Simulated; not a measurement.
# Cd2P8, r2SCAN: a self-consistent calculation at fixed positions

Program: an electronic-structure code (development build), plane waves with its own PAW datasets. The cell is strained, with displaced atoms. It was generated, and needn't be a real material.

## Input

Lengths are in Å, energies in eV and positions fractional. Keys for the starting density, mixing and convergence are left out.

```yaml
crystal:
  lattice:
    - [5.070652, 0.070455, -0.080834]
    - [0.069385, 5.445721, -0.13809]
    - [1.096744, -0.184182, 7.529641]
  atoms:
    - { symbol: Cd, position: [0.980835, 0.998018, 0.006009] }
    - { symbol: Cd, position: [0.028599, 0.476012, 0.494166] }
    - { symbol: P, position: [0.243444, 0.281168, 0.76268] }
    - { symbol: P, position: [0.735047, 0.804926, 0.752048] }
    - { symbol: P, position: [0.704391, 0.748495, 0.241558] }
    - { symbol: P, position: [0.298101, 0.192546, 0.247416] }
    - { symbol: P, position: [0.408443, 0.900841, 0.402545] }
    - { symbol: P, position: [0.635074, 0.384281, 0.08573] }
    - { symbol: P, position: [0.600693, 0.087898, 0.585376] }
    - { symbol: P, position: [0.402796, 0.596731, 0.879871] }
kpoints:
  mp_grid: { grid: [4, 4, 3], shift: [0.0, 0.5, 0.5] }
magnetization:
  spin_polarized: false
scf:
  occupations: { method: fermi_dirac }
  lower_state_search: "off"
hamiltonian:
  pseudopotentials: { kind: paw }
  xc: r2scan
basis:
  ecutwfc: 500
```

## Result

- Free energy: -22609.0964 eV per cell, -2260.9096 eV per atom (its zero depends on the PAW datasets)
- Energy extrapolated to zero smearing: -22609.0936 eV per cell
- Valence electrons: 80
- k-points at the start of the run: 24
- Spin: not polarised

Electrons near each atom are the smooth valence density's integral over a sphere (radii in Å: Cd 1.40, P 1.39). The spheres may overlap, only waves up to 11 Å⁻¹ are summed, and the values aren't ionic charges.

| Atom | Electrons |
|---|---|
| Cd 1 | 18.74 |
| Cd 2 | 18.64 |
| P 3 | 4.70 |
| P 4 | 4.70 |
| P 5 | 4.93 |
| P 6 | 4.73 |
| P 7 | 5.36 |
| P 8 | 4.53 |
| P 9 | 4.90 |
| P 10 | 4.73 |

Long-wave Fourier components of the smooth valence density, as its integral over the cell times exp(-iG·r), in electrons:

| h k l | d, Å | Re | Im |
|---|---|---|---|
| 0 0 1 | 7.539 | 0.29 | -0.96 |
| 0 1 0 | 5.439 | 2.32 | -2.38 |
| 1 0 0 | 5.027 | 20.9 | -0.24 |
| 0 1 -1 | 4.522 | 24.6 | 3.37 |
| 1 0 1 | 4.457 | 1.21 | 5.21 |
| 0 1 1 | 4.307 | 24.3 | 0.73 |
| 1 0 -1 | 3.953 | 0.25 | 5.09 |
| 0 0 2 | 3.769 | 23.6 | 0.56 |
| 1 1 0 | 3.755 | -7.17 | 2.30 |
| 1 -1 0 | 3.632 | 5.66 | 7.48 |
| 1 -1 1 | 3.449 | 28.3 | -2.78 |
| 1 1 1 | 3.446 | 29.6 | 1.65 |
| 1 1 -1 | 3.282 | 36.3 | 0.75 |
| 1 0 2 | 3.223 | 32.2 | -0.68 |

This state isn't known to be the ground state.
